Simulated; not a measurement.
# NaWO3, a composed functional: a self-consistent calculation at fixed positions

Program: an electronic-structure code (development build), plane waves with its own PAW datasets. The cell matches entry 4124869 of the Crystallography Open Database, at 0.997 times its volume per atom.

## Input

Lengths are in Å, energies in eV and positions fractional. Keys for the starting density, mixing and convergence are left out.

```yaml
crystal:
  lattice:
    - [3.85662057, 0.0, 0.0]
    - [0.0, 3.85662057, 0.0]
    - [0.0, 0.0, 3.85662057]
  atoms:
    - { symbol: Na, position: [0.0, 0.0, 0.0] }
    - { symbol: W, position: [0.5, 0.5, 0.5] }
    - { symbol: O, position: [0.5, 0.5, 0.0] }
    - { symbol: O, position: [0.0, 0.5, 0.5] }
    - { symbol: O, position: [0.5, 0.0, 0.5] }
kpoints:
  mp_grid: { grid: [5, 5, 5], shift: [0.5, 0.5, 0.5] }
magnetization:
  spin_polarized: false
scf:
  occupations: { method: methfessel_paxton, width: 0.0269 }
  lower_state_search: "off"
hamiltonian:
  pseudopotentials: { kind: paw }
  xc: { exchange: { b88: 0.58, pbe: 0.42 }, correlation: pbe }
basis:
  ecutwfc: 420
```

## Result

- Free energy: -13601.4735 eV per cell, -2720.2947 eV per atom (its zero depends on the PAW datasets)
- Energy extrapolated to zero smearing: -13601.4734 eV per cell
- Valence electrons: 41
- k-points at the start of the run: 10
- Spin: not polarised

Electrons near each atom are the smooth valence density's integral over a sphere (radii in Å: Na 1.40, W 1.40, O 0.95). The spheres may overlap, only waves up to 11 Å⁻¹ are summed, and the values aren't ionic charges.

| Atom | Electrons |
|---|---|
| Na 1 | 8.25 |
| W 2 | 13.52 |
| O 3 | 5.83 |
| O 4 | 5.83 |
| O 5 | 5.83 |

Long-wave Fourier components of the smooth valence density, as its integral over the cell times exp(-iG·r), in electrons:

| h k l | d, Å | Re | Im |
|---|---|---|---|
| 0 0 1 | 3.857 | -6.85 | 0.00 |
| 0 1 0 | 3.857 | -6.85 | 0.00 |
| 1 0 0 | 3.857 | -6.85 | 0.00 |
| 0 1 1 | 2.727 | 8.57 | 0.00 |
| 0 1 -1 | 2.727 | 8.57 | 0.00 |
| 1 0 1 | 2.727 | 8.57 | 0.00 |
| 1 0 -1 | 2.727 | 8.57 | 0.00 |
| 1 1 0 | 2.727 | 8.57 | 0.00 |
| 1 -1 0 | 2.727 | 8.57 | 0.00 |
| 1 1 1 | 2.227 | 11.4 | 0.00 |
| 1 1 -1 | 2.227 | 11.4 | 0.00 |
| 1 -1 1 | 2.227 | 11.4 | 0.00 |
| 1 -1 -1 | 2.227 | 11.4 | 0.00 |
| 0 0 2 | 1.928 | 17.5 | 0.00 |

This state isn't known to be the ground state.
